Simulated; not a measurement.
# Cs2PtCl6, PBE: a self-consistent calculation at fixed positions

Program: an electronic-structure code (development build), plane waves with its own PAW datasets. The cell matches entry 1010402 of the Crystallography Open Database, at 1.044 times its volume per atom.

## Input

Lengths are in Å, energies in eV and positions fractional. Keys for the starting density, mixing and convergence are left out.

```yaml
crystal:
  lattice:
    - [0.0, 5.165475, 5.165475]
    - [5.165475, 0.0, 5.165475]
    - [5.165475, 5.165475, 0.0]
  atoms:
    - { symbol: Cs, position: [0.25, 0.25, 0.25] }
    - { symbol: Cs, position: [0.75, 0.75, 0.75] }
    - { symbol: Pt, position: [0.0, 0.0, 0.0] }
    - { symbol: Cl, position: [0.76, 0.24, 0.24] }
    - { symbol: Cl, position: [0.24, 0.76, 0.24] }
    - { symbol: Cl, position: [0.24, 0.76, 0.76] }
    - { symbol: Cl, position: [0.76, 0.24, 0.76] }
    - { symbol: Cl, position: [0.24, 0.24, 0.76] }
    - { symbol: Cl, position: [0.76, 0.76, 0.24] }
kpoints:
  mp_grid: { grid: [3, 3, 3], shift: [0.0, 0.0, 0.0] }
magnetization:
  spin_polarized: false
scf:
  occupations: { method: fermi_dirac }
  lower_state_search: "off"
hamiltonian:
  pseudopotentials: { kind: paw }
  xc: pbe
basis:
  ecutwfc: 420
```

## Result

- Free energy: -30352.4631 eV per cell, -3372.4959 eV per atom (its zero depends on the PAW datasets)
- Energy extrapolated to zero smearing: -30352.4624 eV per cell
- Valence electrons: 78
- k-points at the start of the run: 4
- Spin: not polarised

Electrons near each atom are the smooth valence density's integral over a sphere (radii in Å: Cs 1.40, Pt 1.40, Cl 1.28). The spheres may overlap, only waves up to 11 Å⁻¹ are summed, and the values aren't ionic charges.

| Atom | Electrons |
|---|---|
| Cs 1 | 6.69 |
| Cs 2 | 6.69 |
| Pt 3 | 16.68 |
| Cl 4 | 6.14 |
| Cl 5 | 6.14 |
| Cl 6 | 6.14 |
| Cl 7 | 6.14 |
| Cl 8 | 6.14 |
| Cl 9 | 6.14 |

Long-wave Fourier components of the smooth valence density, as its integral over the cell times exp(-iG·r), in electrons:

| h k l | d, Å | Re | Im |
|---|---|---|---|
| 0 1 0 | 5.965 | 17.7 | 0.00 |
| 1 0 0 | 5.965 | 17.7 | 0.00 |
| 1 1 1 | 5.965 | 17.7 | 0.00 |
| 0 0 1 | 5.965 | 17.7 | 0.00 |
| 0 1 1 | 5.165 | 14.0 | 0.00 |
| 1 0 1 | 5.165 | 14.0 | 0.00 |
| 1 1 0 | 5.165 | 14.0 | 0.00 |
| 1 2 1 | 3.652 | 12.0 | 0.00 |
| 1 -1 0 | 3.652 | 12.0 | 0.00 |
| 2 1 1 | 3.652 | 12.0 | 0.00 |
| 0 1 -1 | 3.652 | 12.0 | 0.00 |
| 1 0 -1 | 3.652 | 12.0 | 0.00 |
| 1 1 2 | 3.652 | 12.0 | 0.00 |
| 0 2 1 | 3.115 | 10.6 | 0.00 |

This state isn't known to be the ground state.
